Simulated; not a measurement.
# Mn2Tl6K2, r2SCAN: a self-consistent calculation at fixed positions

Program: an electronic-structure code (development build), plane waves with its own PAW datasets. The cell is a known structure type with other elements put in, then strained and with its atoms displaced. It was generated, and needn't be a real material.

## Input

Lengths are in Å, energies in eV and positions fractional. Keys for the starting density, mixing and convergence are left out.

```yaml
crystal:
  lattice:
    - [3.768536, 6.42162, 0.013376]
    - [-3.693003, 6.378011, 0.017238]
    - [-0.003305, 0.015125, 6.397235]
  atoms:
    - { symbol: Mn, position: [0.056055, 0.965956, 0.942815] }
    - { symbol: Mn, position: [0.995087, 0.004834, 0.457874] }
    - { symbol: Tl, position: [0.136967, 0.14309, 0.23249] }
    - { symbol: Tl, position: [0.852017, 0.331011, 0.775815] }
    - { symbol: Tl, position: [0.707285, 0.143296, 0.218454] }
    - { symbol: Tl, position: [0.855075, 0.834288, 0.756271] }
    - { symbol: Tl, position: [0.152505, 0.706179, 0.251639] }
    - { symbol: Tl, position: [0.347886, 0.783695, 0.718151] }
    - { symbol: K, position: [0.330678, 0.326405, 0.741071] }
    - { symbol: K, position: [0.6784, 0.641845, 0.253383] }
kpoints:
  mp_grid: { grid: [3, 3, 3], shift: [0.5, 0.5, 0.5] }
magnetization:
  spin_polarized: false
scf:
  occupations: { method: gaussian, width: 0.2902 }
  lower_state_search: "off"
hamiltonian:
  pseudopotentials: { kind: paw }
  xc: r2scan
basis:
  ecutwfc: 500
```

## Result

- Free energy: -79637.5135 eV per cell, -7963.7514 eV per atom (its zero depends on the PAW datasets)
- Energy extrapolated to zero smearing: -79637.3327 eV per cell
- Valence electrons: 126
- k-points at the start of the run: 14
- Spin: not polarised

Electrons near each atom are the smooth valence density's integral over a sphere (radii in Å: Mn 1.40, Tl 1.40, K 1.40). The spheres may overlap, only waves up to 11 Å⁻¹ are summed, and the values aren't ionic charges.

| Atom | Electrons |
|---|---|
| Mn 1 | 14.83 |
| Mn 2 | 14.94 |
| Tl 3 | 11.54 |
| Tl 4 | 11.31 |
| Tl 5 | 11.39 |
| Tl 6 | 11.36 |
| Tl 7 | 11.49 |
| Tl 8 | 11.39 |
| K 9 | 7.81 |
| K 10 | 7.82 |

Long-wave Fourier components of the smooth valence density, as its integral over the cell times exp(-iG·r), in electrons:

| h k l | d, Å | Re | Im |
|---|---|---|---|
| 1 0 0 | 6.479 | 37.5 | -2.35 |
| 0 1 0 | 6.413 | 32.2 | 5.71 |
| 1 1 0 | 6.399 | 39.4 | -3.77 |
| 0 0 1 | 6.397 | 2.33 | 1.12 |
| 1 0 1 | 4.556 | 1.26 | -2.75 |
| 1 0 -1 | 4.549 | 1.78 | 2.44 |
| 0 1 1 | 4.537 | -4.50 | -7.05 |
| 1 1 1 | 4.535 | 1.46 | -3.91 |
| 0 1 -1 | 4.522 | 5.54 | 2.66 |
| 1 1 -1 | 4.513 | -1.81 | 1.84 |
| 1 -1 0 | 3.731 | 18.4 | -2.96 |
| 2 1 0 | 3.723 | 18.9 | -7.07 |
| 1 2 0 | 3.685 | 18.8 | 8.54 |
| 2 0 0 | 3.240 | -3.59 | -2.89 |

This state isn't known to be the ground state.
